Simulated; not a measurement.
# CaF2, r2SCAN: a self-consistent calculation at fixed positions

Program: an electronic-structure code (development build), plane waves with its own PAW datasets. The cell matches entry 2300449 of the Crystallography Open Database, at 1.029 times its volume per atom.

## Input

Lengths are in Å, energies in eV and positions fractional. Keys for the starting density, mixing and convergence are left out.

```yaml
crystal:
  lattice:
    - [0.0, 2.75762, 2.75762]
    - [2.75762, 0.0, 2.75762]
    - [2.75762, 2.75762, 0.0]
  atoms:
    - { symbol: Ca, position: [0.0, 0.0, 0.0] }
    - { symbol: F, position: [0.25, 0.25, 0.25] }
    - { symbol: F, position: [0.75, 0.75, 0.75] }
kpoints:
  mp_grid: { grid: [6, 6, 6], shift: [0.0, 0.0, 0.0] }
magnetization:
  spin_polarized: false
scf:
  occupations: { method: fermi_dirac }
  lower_state_search: "off"
hamiltonian:
  pseudopotentials: { kind: paw }
  xc: r2scan
basis:
  ecutwfc: 500
```

## Result

- Free energy: -3448.1010 eV per cell, -1149.3670 eV per atom (its zero depends on the PAW datasets)
- Energy extrapolated to zero smearing: -3448.1010 eV per cell
- Valence electrons: 24
- k-points at the start of the run: 16
- Spin: not polarised

Electrons near each atom are the smooth valence density's integral over a sphere (radii in Å: Ca 1.40, F 0.96). The spheres may overlap, only waves up to 11 Å⁻¹ are summed, and the values aren't ionic charges.

| Atom | Electrons |
|---|---|
| Ca 1 | 8.44 |
| F 2 | 6.76 |
| F 3 | 6.76 |

Long-wave Fourier components of the smooth valence density, as its integral over the cell times exp(-iG·r), in electrons:

| h k l | d, Å | Re | Im |
|---|---|---|---|
| 0 0 1 | 3.184 | 5.91 | 0.00 |
| 0 1 0 | 3.184 | 5.91 | 0.00 |
| 1 0 0 | 3.184 | 5.91 | 0.00 |
| 1 1 1 | 3.184 | 5.91 | 0.00 |
| 0 1 1 | 2.758 | -5.39 | 0.00 |
| 1 0 1 | 2.758 | -5.39 | 0.00 |
| 1 1 0 | 2.758 | -5.39 | 0.00 |
| 0 1 -1 | 1.950 | 11.3 | 0.00 |
| 1 0 -1 | 1.950 | 11.3 | 0.00 |
| 1 1 2 | 1.950 | 11.3 | 0.00 |
| 1 2 1 | 1.950 | 11.3 | 0.00 |
| 1 -1 0 | 1.950 | 11.3 | 0.00 |
| 2 1 1 | 1.950 | 11.3 | 0.00 |
| 0 1 2 | 1.663 | 2.56 | 0.00 |

This state isn't known to be the ground state.
